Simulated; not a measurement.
# Se4I4As4, r2SCAN: a self-consistent calculation at fixed positions

Program: an electronic-structure code (development build), plane waves with its own PAW datasets. The cell is disordered. It was generated, and needn't be a real material.

## Input

Lengths are in Å, energies in eV and positions fractional. Keys for the starting density, mixing and convergence are left out.

```yaml
crystal:
  lattice:
    - [7.428921, 0.192811, 0.911465]
    - [-0.633428, 7.303736, 0.273932]
    - [-0.395008, 0.056926, 7.539859]
  atoms:
    - { symbol: Se, position: [0.11234, 0.55598, 0.869311] }
    - { symbol: Se, position: [0.839575, 0.327177, 0.180621] }
    - { symbol: Se, position: [0.89632, 0.307634, 0.614277] }
    - { symbol: Se, position: [0.062212, 0.920796, 0.610771] }
    - { symbol: I, position: [0.255128, 0.240506, 0.336711] }
    - { symbol: I, position: [0.11071, 0.665549, 0.287618] }
    - { symbol: I, position: [0.66441, 0.894546, 0.807323] }
    - { symbol: I, position: [0.247634, 0.996563, 0.969111] }
    - { symbol: As, position: [0.437852, 0.339347, 0.707953] }
    - { symbol: As, position: [0.682256, 0.629758, 0.46174] }
    - { symbol: As, position: [0.505774, 0.561744, 0.096842] }
    - { symbol: As, position: [0.582088, 0.971394, 0.234105] }
kpoints:
  mp_grid: { grid: [3, 3, 3], shift: [0.0, 0.5, 0.5] }
magnetization:
  spin_polarized: false
scf:
  occupations: { method: fermi_dirac, width: 0.0249 }
  lower_state_search: "off"
hamiltonian:
  pseudopotentials: { kind: paw }
  xc: r2scan
basis:
  ecutwfc: 500
```

## Result

- Free energy: -71472.1384 eV per cell, -5956.0115 eV per atom (its zero depends on the PAW datasets)
- Energy extrapolated to zero smearing: -71472.1286 eV per cell
- Valence electrons: 192
- k-points at the start of the run: 14
- Spin: not polarised

Electrons near each atom are the smooth valence density's integral over a sphere (radii in Å: Se 1.40, I 1.40, As 1.40). The spheres may overlap, only waves up to 11 Å⁻¹ are summed, and the values aren't ionic charges.

| Atom | Electrons |
|---|---|
| Se 1 | 14.55 |
| Se 2 | 14.57 |
| Se 3 | 14.57 |
| Se 4 | 14.56 |
| I 5 | 14.90 |
| I 6 | 14.96 |
| I 7 | 14.93 |
| I 8 | 14.95 |
| As 9 | 13.38 |
| As 10 | 13.46 |
| As 11 | 13.41 |
| As 12 | 13.43 |

Long-wave Fourier components of the smooth valence density, as its integral over the cell times exp(-iG·r), in electrons:

| h k l | d, Å | Re | Im |
|---|---|---|---|
| 0 0 1 | 7.521 | -1.55 | -5.57 |
| 1 0 0 | 7.456 | 4.21 | -6.44 |
| 0 1 0 | 7.314 | -8.48 | -1.07 |
| 1 0 1 | 5.499 | -16.2 | -4.79 |
| 0 1 1 | 5.389 | 2.66 | 18.4 |
| 1 -1 0 | 5.383 | -2.77 | -2.63 |
| 1 0 -1 | 5.112 | -15.5 | -20.4 |
| 0 1 -1 | 5.109 | 4.36 | -1.42 |
| 1 1 0 | 5.074 | -9.26 | -7.49 |
| 1 -1 1 | 4.405 | -19.9 | 21.9 |
| 1 1 1 | 4.386 | -14.1 | 7.53 |
| 1 -1 -1 | 4.350 | -20.9 | -3.32 |
| 1 1 -1 | 4.047 | 13.4 | -4.23 |
| 0 0 2 | 3.761 | -25.7 | -6.20 |

This state isn't known to be the ground state.
